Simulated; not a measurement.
# CsSbF6Te, PBE: a self-consistent calculation at fixed positions

Program: an electronic-structure code (development build), plane waves with its own PAW datasets. The cell is a crystal's, with a point defect. It was generated, and needn't be a real material.

## Input

Lengths are in Å, energies in eV and positions fractional. Keys for the starting density, mixing and convergence are left out.

```yaml
crystal:
  lattice:
    - [4.331503, 2.336153, 2.978273]
    - [-4.281918, 2.314241, 2.925267]
    - [0.005816, -4.744683, 3.029898]
  atoms:
    - { symbol: Cs, position: [0.474589, 0.503137, 0.481286] }
    - { symbol: Sb, position: [0.996853, 0.00117, 0.006003] }
    - { symbol: F, position: [0.196081, 0.298228, 0.903307] }
    - { symbol: F, position: [0.918799, 0.20409, 0.270737] }
    - { symbol: F, position: [0.287933, 0.912473, 0.18901] }
    - { symbol: F, position: [0.809354, 0.728026, 0.070364] }
    - { symbol: F, position: [0.077826, 0.794403, 0.70472] }
    - { symbol: F, position: [0.720068, 0.09388, 0.799519] }
    - { symbol: Te, position: [0.552017, 0.912978, 0.086143] }
kpoints:
  mp_grid: { grid: [3, 3, 3], shift: [0.0, 0.0, 0.5] }
magnetization:
  spin_polarized: false
scf:
  occupations: { method: methfessel_paxton, width: 0.1296 }
  lower_state_search: "off"
hamiltonian:
  pseudopotentials: { kind: paw }
  xc: pbe
total_charge: -2
basis:
  ecutwfc: 420
```

## Result

- Free energy: -23964.3869 eV per cell, -2662.7097 eV per atom (its zero depends on the PAW datasets)
- Energy extrapolated to zero smearing: -23964.3869 eV per cell
- Valence electrons: 84
- k-points at the start of the run: 14
- Spin: not polarised

Electrons near each atom are the smooth valence density's integral over a sphere (radii in Å: Cs 1.40, Sb 1.40, F 0.96, Te 1.40). The spheres may overlap, only waves up to 11 Å⁻¹ are summed, and the values aren't ionic charges.

| Atom | Electrons |
|---|---|
| Cs 1 | 6.78 |
| Sb 2 | 14.13 |
| F 3 | 6.74 |
| F 4 | 6.80 |
| F 5 | 7.08 |
| F 6 | 6.97 |
| F 7 | 6.72 |
| F 8 | 6.79 |
| Te 9 | 15.71 |

Long-wave Fourier components of the smooth valence density, as its integral over the cell times exp(-iG·r), in electrons:

| h k l | d, Å | Re | Im |
|---|---|---|---|
| 1 0 0 | 5.684 | 6.59 | 3.69 |
| 0 1 0 | 5.610 | 29.4 | 6.99 |
| 0 0 1 | 5.602 | 30.8 | -7.01 |
| 1 -1 0 | 4.306 | 7.19 | 11.5 |
| 1 0 -1 | 4.144 | 3.99 | -1.86 |
| 0 1 -1 | 4.125 | 20.8 | 10.6 |
| 1 0 1 | 3.852 | 8.37 | 10.4 |
| 0 1 1 | 3.821 | 26.9 | -0.88 |
| 1 1 0 | 3.739 | 4.56 | -0.51 |
| 1 -1 1 | 3.420 | 10.9 | 10.5 |
| 1 -1 -1 | 3.408 | 1.77 | 4.30 |
| 1 1 -1 | 3.262 | 5.81 | -6.06 |
| 1 1 1 | 2.977 | -28.9 | 1.30 |
| 2 0 0 | 2.842 | 6.54 | -3.68 |

This state isn't known to be the ground state.
